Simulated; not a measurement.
# NiN2CS2, RPBE: a self-consistent calculation at fixed positions

Program: an electronic-structure code (development build), plane waves with its own PAW datasets. The cell is a crystal's, with a point defect. It was generated, and needn't be a real material.

## Input

Lengths are in Å, energies in eV and positions fractional. Keys for the starting density, mixing and convergence are left out.

```yaml
crystal:
  lattice:
    - [-0.025222, 3.575831, -0.129319]
    - [5.252497, -1.82453, 0.116435]
    - [1.791304, 0.19709, -5.726672]
  atoms:
    - { symbol: Ni, position: [0.973273, 0.966642, 0.015552] }
    - { symbol: "N", position: [0.891688, 0.736282, 0.841438] }
    - { symbol: "N", position: [0.112041, 0.251852, 0.148742] }
    - { symbol: C, position: [0.233553, 0.459393, 0.212303] }
    - { symbol: S, position: [0.609557, 0.218443, 0.744632] }
    - { symbol: S, position: [0.384303, 0.73526, 0.269555] }
kpoints:
  mp_grid: { grid: [5, 4, 3], shift: [0.0, 0.5, 0.5] }
magnetization:
  spin_polarized: false
scf:
  occupations: { method: cold, width: 0.1497 }
  lower_state_search: "off"
hamiltonian:
  pseudopotentials: { kind: paw }
  xc: rpbe
total_charge: -2
basis:
  ecutwfc: 420
```

## Result

- Free energy: -8663.9450 eV per cell, -1443.9908 eV per atom (its zero depends on the PAW datasets)
- Energy extrapolated to zero smearing: -8663.9438 eV per cell
- Valence electrons: 46
- k-points at the start of the run: 30
- Spin: not polarised

Electrons near each atom are the smooth valence density's integral over a sphere (radii in Å: Ni 1.38, N 1.02, C 1.06, S 1.32). The spheres may overlap, only waves up to 11 Å⁻¹ are summed, and the values aren't ionic charges.

| Atom | Electrons |
|---|---|
| Ni 1 | 18.36 |
| N 2 | 4.55 |
| N 3 | 5.27 |
| C 4 | 4.75 |
| S 5 | 5.27 |
| S 6 | 6.01 |

Long-wave Fourier components of the smooth valence density, as its integral over the cell times exp(-iG·r), in electrons:

| h k l | d, Å | Re | Im |
|---|---|---|---|
| 0 0 1 | 5.733 | 21.6 | -4.37 |
| 0 1 0 | 5.014 | 12.6 | 2.56 |
| 0 1 1 | 4.472 | 15.1 | 4.82 |
| 1 -1 0 | 3.400 | 14.8 | 2.14 |
| 0 1 -1 | 3.326 | 13.3 | 0.68 |
| 1 0 0 | 3.326 | 15.2 | -0.16 |
| 1 0 1 | 3.106 | 7.64 | 0.17 |
| 1 -1 -1 | 2.962 | 5.83 | 2.14 |
| 1 -1 1 | 2.887 | 25.5 | -2.52 |
| 0 1 2 | 2.874 | 8.05 | 0.81 |
| 0 0 2 | 2.866 | 4.12 | -3.37 |
| 1 0 -1 | 2.692 | 23.2 | 3.17 |
| 0 2 1 | 2.590 | 11.1 | 2.66 |
| 0 2 0 | 2.507 | 3.67 | 4.41 |

This state isn't known to be the ground state.
